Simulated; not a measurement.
# Sn4Nb2Hg, HSE06: a self-consistent calculation at fixed positions

Program: an electronic-structure code (development build), plane waves with its own PAW datasets. The cell is a crystal's, with a point defect. It was generated, and needn't be a real material.

## Input

Lengths are in Å, energies in eV and positions fractional. Keys for the starting density, mixing and convergence are left out.

```yaml
crystal:
  lattice:
    - [0.001465, 3.673894, -0.000236]
    - [5.183783, -1.834883, -0.000735]
    - [-0.954247, 1.837035, -7.298994]
  atoms:
    - { symbol: Sn, position: [0.162225, 0.267448, 0.958615] }
    - { symbol: Sn, position: [0.816815, 0.747435, 0.027245] }
    - { symbol: Nb, position: [0.833694, 0.407312, 0.712805] }
    - { symbol: Nb, position: [0.153686, 0.627467, 0.287131] }
    - { symbol: Sn, position: [0.577824, 0.811456, 0.603944] }
    - { symbol: Sn, position: [0.398195, 0.185823, 0.407215] }
    - { symbol: Hg, position: [0.457951, 0.019432, 0.045911] }
kpoints:
  mp_grid: { grid: [3, 2, 2], shift: [0, 0, 0] }
magnetization:
  spin_polarized: false
scf:
  occupations: { method: cold, width: 0.0969 }
hamiltonian:
  pseudopotentials: { kind: paw }
  xc: hse06
basis:
  ecutwfc: 420
```

## Result

The hybrid ran on the mesh above. Its free energy and density were then corrected to a 5×4×3 mesh, by adding the change that a PBE run showed between the two meshes.

- Free energy: -47031.5450 eV per cell, -6718.7921 eV per atom (its zero depends on the PAW datasets)
- Valence electrons: 102
- k-points at the start of the run: 8
- Spin: not polarised

Electrons near each atom are the smooth valence density's integral over a sphere (radii in Å: Sn 1.40, Nb 1.40, Hg 1.40). The spheres may overlap, only waves up to 11 Å⁻¹ are summed, and the values aren't ionic charges.

| Atom | Electrons |
|---|---|
| Sn 1 | 13.01 |
| Sn 2 | 13.14 |
| Nb 3 | 11.32 |
| Nb 4 | 11.29 |
| Sn 5 | 12.29 |
| Sn 6 | 12.35 |
| Hg 7 | 19.65 |

Long-wave Fourier components of the smooth valence density, as its integral over the cell times exp(-iG·r), in electrons:

| h k l | d, Å | Re | Im |
|---|---|---|---|
| 0 0 1 | 7.299 | 16.2 | -3.38 |
| 0 1 0 | 5.141 | 8.22 | -0.14 |
| 0 1 -1 | 4.486 | 6.16 | 4.31 |
| 0 1 1 | 3.968 | 13.7 | -7.07 |
| 0 0 2 | 3.650 | 20.7 | -6.72 |
| 1 0 0 | 3.401 | -11.8 | -3.82 |
| 1 -1 1 | 3.399 | -5.59 | 1.46 |
| 1 0 1 | 3.335 | -9.56 | 1.31 |
| 1 -1 0 | 3.333 | -8.54 | -5.32 |
| 0 1 -2 | 3.176 | 4.82 | 4.27 |
| 1 0 -1 | 2.880 | 18.5 | -4.16 |
| 1 -1 2 | 2.879 | 21.3 | 5.34 |
| 0 1 2 | 2.809 | 34.8 | -8.84 |
| 1 0 2 | 2.764 | 3.12 | 5.36 |

This state isn't known to be the ground state.
